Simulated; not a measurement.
# NaO2Rh, r2SCANh: a self-consistent calculation at fixed positions

Program: an electronic-structure code (development build), plane waves with its own PAW datasets. The cell is strained, with displaced atoms. It was generated, and needn't be a real material.

## Input

Lengths are in Å, energies in eV and positions fractional. Keys for the starting density, mixing and convergence are left out.

```yaml
crystal:
  lattice:
    - [3.038698, -0.044116, -0.005891]
    - [-1.557555, 2.654976, 0.029082]
    - [0.015626, -1.704839, 5.065221]
  atoms:
    - { symbol: Na, position: [0.989853, 0.973305, 0.986616], spin: 0.0 }
    - { symbol: O, position: [0.260476, 0.480465, 0.693764], spin: 0.0 }
    - { symbol: O, position: [0.779436, 0.547557, 0.306835], spin: 0.0 }
    - { symbol: Rh, position: [0.517978, 0.003305, 0.49917], spin: 1.0 }
kpoints:
  mp_grid: { grid: [4, 4, 2], shift: [0, 0, 0] }
magnetization:
  spin_polarized: true
scf:
  occupations: { method: fermi_dirac }
hamiltonian:
  pseudopotentials: { kind: paw }
  xc: r2scanh
basis:
  ecutwfc: 500
```

## Result

The hybrid ran on the mesh above. Its free energy and density were then corrected to a 7×7×4 mesh, by adding the change that an r2SCAN run showed between the two meshes.

- Free energy: -9040.1011 eV per cell, -2260.0253 eV per atom (its zero depends on the PAW datasets)
- Valence electrons: 38
- k-points at the start of the run: 20
- Spin: collinear, with every site's spin moment under 0.01 μB

Electrons near each atom are the smooth valence density's integral over a sphere (radii in Å: Na 1.40, O 0.95, Rh 1.40). The spheres may overlap, only waves up to 11 Å⁻¹ are summed, and the values aren't ionic charges.

| Atom | Electrons |
|---|---|
| Na 1 | 8.57 |
| O 2 | 5.81 |
| O 3 | 5.79 |
| Rh 4 | 16.96 |

Long-wave Fourier components of the smooth valence density, as the integral over the cell of the density times exp(-iG·r), in electrons:

| h k l | d, Å | Re | Im |
|---|---|---|---|
| 0 0 1 | 5.082 | -10.1 | 0.60 |
| 1 -1 0 | 2.631 | -1.95 | 0.17 |
| 0 1 -1 | 2.585 | -1.95 | 0.68 |
| 1 0 0 | 2.564 | -2.51 | 1.38 |
| 0 0 2 | 2.541 | 9.06 | 1.15 |
| 1 -1 1 | 2.505 | 7.42 | -0.60 |
| 0 1 0 | 2.503 | 7.39 | 1.52 |
| 1 0 -1 | 2.454 | 7.49 | -0.25 |
| 1 -1 -1 | 2.197 | 19.2 | -2.02 |
| 1 0 1 | 2.154 | 19.0 | -0.75 |
| 0 1 -2 | 2.146 | 18.9 | -0.73 |
| 0 1 1 | 2.012 | 1.60 | 1.15 |
| 1 -1 2 | 1.994 | 1.77 | 0.76 |
| 1 0 -2 | 1.971 | 2.25 | -0.17 |

This state isn't known to be the ground state.
